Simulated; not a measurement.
# P12, revPBE: a self-consistent calculation at fixed positions

Program: an electronic-structure code (development build), plane waves with its own PAW datasets. The cell is a slab in vacuum. It was generated, and needn't be a real material.

## Input

Lengths are in Å, energies in eV and positions fractional. Keys for the starting density, mixing and convergence are left out.

```yaml
crystal:
  lattice:
    - [4.132208, 0.0, 0.0]
    - [-0.011483, -3.216001, 0.0]
    - [0.0, 0.0, 30.62711341]
  atoms:
    - { symbol: P, position: [0.897853, 0.985034, 0.27753187] }
    - { symbol: P, position: [0.908827, 0.469072, 0.45008527] }
    - { symbol: P, position: [0.904007, 0.990388, 0.61772183] }
    - { symbol: P, position: [0.592519, 0.517906, 0.28043799] }
    - { symbol: P, position: [0.585313, 0.01432, 0.45243166] }
    - { symbol: P, position: [0.567595, 0.51776, 0.61773766] }
    - { symbol: P, position: [0.083962, 0.460289, 0.38017583] }
    - { symbol: P, position: [0.046647, 0.993484, 0.55295413] }
    - { symbol: P, position: [0.060182, 0.482993, 0.71938209] }
    - { symbol: P, position: [0.372038, 0.985687, 0.38180006] }
    - { symbol: P, position: [0.377886, 0.503648, 0.55080264] }
    - { symbol: P, position: [0.386632, 0.981256, 0.72246813] }
kpoints:
  mp_grid: { grid: [4, 6, 1], shift: [0.0, 0.0, 0.0] }
magnetization:
  spin_polarized: false
scf:
  occupations: { method: gaussian, width: 0.0894 }
  lower_state_search: "off"
hamiltonian:
  pseudopotentials: { kind: paw }
  xc: revpbe
efield:
  axis: 3
  dipole_correction: true
basis:
  ecutwfc: 420
```

## Result

- Free energy: -9091.9090 eV per cell, -757.6591 eV per atom (its zero depends on the PAW datasets)
- Energy extrapolated to zero smearing: -9091.9065 eV per cell
- Valence electrons: 60
- k-points at the start of the run: 14
- Spin: not polarised

Electrons near each atom are the smooth valence density's integral over a sphere (radii in Å: P 1.39). The spheres may overlap, only waves up to 11 Å⁻¹ are summed, and the values aren't ionic charges.

| Atom | Electrons |
|---|---|
| P 1 | 4.85 |
| P 2 | 5.04 |
| P 3 | 5.15 |
| P 4 | 4.85 |
| P 5 | 4.98 |
| P 6 | 5.02 |
| P 7 | 5.24 |
| P 8 | 5.18 |
| P 9 | 4.70 |
| P 10 | 5.19 |
| P 11 | 5.04 |
| P 12 | 4.70 |

Long-wave Fourier components of the smooth valence density, as its integral over the cell times exp(-iG·r), in electrons:

| h k l | d, Å | Re | Im |
|---|---|---|---|
| 0 0 1 | 30.627 | -36.9 | 0.13 |
| 0 0 2 | 15.314 | -0.89 | -0.30 |
| 0 0 3 | 10.209 | 10.0 | 0.45 |
| 0 0 4 | 7.657 | 1.10 | -0.45 |
| 0 0 5 | 6.125 | 0.76 | 0.23 |
| 0 0 6 | 5.104 | -14.1 | 0.16 |
| 0 0 7 | 4.375 | 13.1 | -0.60 |
| 1 0 0 | 4.132 | 1.25 | -0.16 |
| 1 0 1 | 4.095 | 2.91 | 0.52 |
| 1 0 -1 | 4.095 | -4.49 | -0.07 |
| 1 0 2 | 3.990 | 0.57 | -0.19 |
| 1 0 -2 | 3.990 | -0.54 | -0.02 |
| 1 0 3 | 3.830 | -4.90 | -0.76 |
| 1 0 -3 | 3.830 | 5.35 | -0.20 |

This state isn't known to be the ground state.
